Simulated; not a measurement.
# S4Au2O10, r2SCAN: a self-consistent calculation at fixed positions

Program: an electronic-structure code (development build), plane waves with its own PAW datasets. The cell is a known structure type with other elements put in, then strained and with its atoms displaced. It was generated, and needn't be a real material.

## Input

Lengths are in Å, energies in eV and positions fractional. Keys for the starting density, mixing and convergence are left out.

```yaml
crystal:
  lattice:
    - [0.089719, 5.556857, 0.073638]
    - [5.985355, -2.679838, -0.029545]
    - [2.179823, -0.05513, -6.956949]
  atoms:
    - { symbol: S, position: [0.462487, 0.724538, 0.317714] }
    - { symbol: S, position: [0.747485, 0.287203, 0.181205] }
    - { symbol: S, position: [0.574619, 0.283396, 0.661771] }
    - { symbol: S, position: [0.273013, 0.731, 0.826461] }
    - { symbol: Au, position: [0.989417, 0.992531, 0.494221] }
    - { symbol: Au, position: [0.0039, 0.008647, 0.996856] }
    - { symbol: O, position: [0.635484, 0.749465, 0.507883] }
    - { symbol: O, position: [0.905301, 0.245961, 0.002083] }
    - { symbol: O, position: [0.356113, 0.247562, 0.498577] }
    - { symbol: O, position: [0.105846, 0.749128, 0.999165] }
    - { symbol: O, position: [0.445488, 0.998088, 0.243874] }
    - { symbol: O, position: [0.56808, 0.991031, 0.73798] }
    - { symbol: O, position: [0.655881, 0.753301, 0.144979] }
    - { symbol: O, position: [0.903279, 0.246986, 0.375203] }
    - { symbol: O, position: [0.347226, 0.255449, 0.894315] }
    - { symbol: O, position: [0.090457, 0.732659, 0.621699] }
kpoints:
  mp_grid: { grid: [4, 3, 3], shift: [0.0, 0.5, 0.5] }
magnetization:
  spin_polarized: false
scf:
  occupations: { method: fermi_dirac }
  lower_state_search: "off"
hamiltonian:
  pseudopotentials: { kind: paw }
  xc: r2scan
basis:
  ecutwfc: 500
```

## Result

- Free energy: -35614.6595 eV per cell, -2225.9162 eV per atom (its zero depends on the PAW datasets)
- Energy extrapolated to zero smearing: -35614.5793 eV per cell
- Valence electrons: 122
- k-points at the start of the run: 19
- Spin: not polarised

Electrons near each atom are the smooth valence density's integral over a sphere (radii in Å: S 1.32, Au 1.40, O 0.95). The spheres may overlap, only waves up to 11 Å⁻¹ are summed, and the values aren't ionic charges.

| Atom | Electrons |
|---|---|
| S 1 | 6.52 |
| S 2 | 5.94 |
| S 3 | 5.59 |
| S 4 | 6.04 |
| Au 5 | 18.34 |
| Au 6 | 18.42 |
| O 7 | 5.75 |
| O 8 | 5.78 |
| O 9 | 5.69 |
| O 10 | 5.77 |
| O 11 | 5.64 |
| O 12 | 5.64 |
| O 13 | 5.82 |
| O 14 | 5.80 |
| O 15 | 5.54 |
| O 16 | 5.64 |

Long-wave Fourier components of the smooth valence density, as its integral over the cell times exp(-iG·r), in electrons:

| h k l | d, Å | Re | Im |
|---|---|---|---|
| 0 0 1 | 6.958 | -0.66 | -1.52 |
| 0 1 0 | 5.753 | 39.8 | 0.29 |
| 0 1 1 | 5.273 | -0.42 | -2.75 |
| 1 0 0 | 5.079 | 17.4 | 1.69 |
| 1 -1 0 | 4.927 | 16.5 | 2.55 |
| 1 -1 -1 | 4.342 | -16.1 | 1.01 |
| 1 0 1 | 4.330 | 18.0 | -2.83 |
| 1 0 -1 | 3.907 | -2.37 | -3.24 |
| 0 1 -1 | 3.899 | 0.71 | -1.16 |
| 1 -1 1 | 3.762 | 4.06 | -1.01 |
| 0 0 2 | 3.479 | 29.1 | -0.30 |
| 0 1 2 | 3.471 | 27.9 | -1.91 |
| 1 1 1 | 3.221 | -11.6 | -1.96 |
| 1 1 0 | 3.215 | 19.2 | -0.14 |

This state isn't known to be the ground state.
